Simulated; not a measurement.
# NRhMn3, revPBE0: a self-consistent calculation at fixed positions

Program: an electronic-structure code (development build), plane waves with its own PAW datasets. The cell matches entry 1537736 of the Crystallography Open Database, at 0.998 times its volume per atom.

## Input

Lengths are in Å, energies in eV and positions fractional. Keys for the starting density, mixing and convergence are left out.

```yaml
crystal:
  lattice:
    - [3.9336947, 0.0, 0.0]
    - [0.0, 3.9336947, 0.0]
    - [0.0, 0.0, 3.9336947]
  atoms:
    - { symbol: "N", position: [0.0, 0.0, 0.0], spin: 0.0 }
    - { symbol: Rh, position: [0.5, 0.5, 0.5], spin: 1.0 }
    - { symbol: Mn, position: [0.0, 0.5, 0.5], spin: 4.5 }
    - { symbol: Mn, position: [0.5, 0.0, 0.5], spin: 4.5 }
    - { symbol: Mn, position: [0.5, 0.5, 0.0], spin: 4.5 }
kpoints:
  mp_grid: { grid: [5, 5, 5], shift: [0, 0, 0] }
magnetization:
  spin_polarized: true
scf:
  occupations: { method: fermi_dirac }
hamiltonian:
  pseudopotentials: { kind: paw }
  xc: revpbe0
basis:
  ecutwfc: 420
```

## Result

- Free energy: -18477.5077 eV per cell, -3695.5015 eV per atom (its zero depends on the PAW datasets)
- Energy extrapolated to zero smearing: -18477.5002 eV per cell
- Valence electrons: 67
- k-points at the start of the run: 10
- Spin: collinear
- Total spin moment of the cell: about 4.8 μB

Electrons near each atom are the smooth valence density's integral over a sphere (radii in Å: N 1.02, Rh 1.40, Mn 1.40). The spheres may overlap, only waves up to 11 Å⁻¹ are summed, and the values aren't ionic charges. The spin moments are the program's own, from other spheres that don't overlap.

| Atom | Electrons | Spin moment, μB |
|---|---|---|
| N 1 | 4.40 | 0.41 |
| Rh 2 | 19.59 | 0.21 |
| Mn 3 | 15.96 | -3.50 |
| Mn 4 | 15.98 | 3.54 |
| Mn 5 | 15.98 | 3.54 |

Long-wave Fourier components of the smooth valence density, as its integral over the cell times exp(-iG·r), in electrons:

| h k l | d, Å | Re | Im |
|---|---|---|---|
| 0 0 1 | 3.934 | -20.8 | 0.00 |
| 0 1 0 | 3.934 | -20.8 | 0.00 |
| 1 0 0 | 3.934 | -20.8 | 0.00 |
| 0 1 1 | 2.781 | 3.41 | 0.00 |
| 0 1 -1 | 2.781 | 3.42 | 0.00 |
| 1 0 1 | 2.781 | 3.50 | 0.00 |
| 1 0 -1 | 2.781 | 3.50 | 0.00 |
| 1 1 0 | 2.781 | 3.50 | 0.00 |
| 1 -1 0 | 2.781 | 3.50 | 0.00 |
| 1 1 1 | 2.271 | 19.8 | 0.00 |
| 1 1 -1 | 2.271 | 19.8 | 0.00 |
| 1 -1 1 | 2.271 | 19.8 | 0.00 |
| 1 -1 -1 | 2.271 | 19.8 | 0.00 |
| 0 0 2 | 1.967 | 30.7 | 0.00 |

This state isn't known to be the ground state.
